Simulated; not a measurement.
# Ba2Co2S4, PBE: a self-consistent calculation at fixed positions

Program: an electronic-structure code (development build), plane waves with its own PAW datasets. The cell matches entry 1005029 of the Crystallography Open Database, at 1.022 times its volume per atom.

## Input

Lengths are in Å, energies in eV and positions fractional. Keys for the starting density, mixing and convergence are left out.

```yaml
crystal:
  lattice:
    - [4.601696, 0.0, 0.0]
    - [0.0, 4.601696, 0.0]
    - [0.0, 0.0, 9.00796]
  atoms:
    - { symbol: Ba, position: [0.25, 0.25, 0.6975] }
    - { symbol: Ba, position: [0.75, 0.75, 0.3025] }
    - { symbol: Co, position: [0.25, 0.25, 0.0933] }
    - { symbol: Co, position: [0.75, 0.75, 0.9067] }
    - { symbol: S, position: [0.25, 0.25, 0.3488] }
    - { symbol: S, position: [0.75, 0.75, 0.6512] }
    - { symbol: S, position: [0.75, 0.25, 0.0] }
    - { symbol: S, position: [0.25, 0.75, 0.0] }
kpoints:
  mp_grid: { grid: [4, 4, 2], shift: [0.5, 0.5, 0.0] }
magnetization:
  spin_polarized: false
scf:
  occupations: { method: fermi_dirac }
  lower_state_search: "off"
hamiltonian:
  pseudopotentials: { kind: paw }
  xc: pbe
basis:
  ecutwfc: 420
```

## Result

- Free energy: -25768.3580 eV per cell, -3221.0447 eV per atom (its zero depends on the PAW datasets)
- Energy extrapolated to zero smearing: -25768.2134 eV per cell
- Valence electrons: 78
- k-points at the start of the run: 6
- Spin: not polarised

Electrons near each atom are the smooth valence density's integral over a sphere (radii in Å: Ba 1.40, Co 1.39, S 1.32). The spheres may overlap, only waves up to 11 Å⁻¹ are summed, and the values aren't ionic charges.

| Atom | Electrons |
|---|---|
| Ba 1 | 7.35 |
| Ba 2 | 7.35 |
| Co 3 | 16.54 |
| Co 4 | 16.54 |
| S 5 | 5.33 |
| S 6 | 5.33 |
| S 7 | 5.31 |
| S 8 | 5.31 |

Long-wave Fourier components of the smooth valence density, as its integral over the cell times exp(-iG·r), in electrons:

| h k l | d, Å | Re | Im |
|---|---|---|---|
| 0 0 1 | 9.008 | 26.1 | 0.00 |
| 0 0 2 | 4.504 | 7.67 | 0.00 |
| 0 1 1 | 4.098 | -12.2 | 0.00 |
| 0 1 -1 | 4.098 | 12.2 | 0.00 |
| 1 0 1 | 4.098 | -12.2 | 0.00 |
| 1 0 -1 | 4.098 | 12.2 | 0.00 |
| 1 1 0 | 3.254 | -34.1 | 0.00 |
| 1 -1 0 | 3.254 | 34.1 | 0.00 |
| 0 1 2 | 3.219 | -23.0 | 0.00 |
| 0 1 -2 | 3.219 | 23.0 | 0.00 |
| 1 0 2 | 3.219 | -23.0 | 0.00 |
| 1 0 -2 | 3.219 | 23.0 | 0.00 |
| 1 1 1 | 3.060 | -10.3 | 0.00 |
| 1 1 -1 | 3.060 | -10.3 | 0.00 |

This state isn't known to be the ground state.
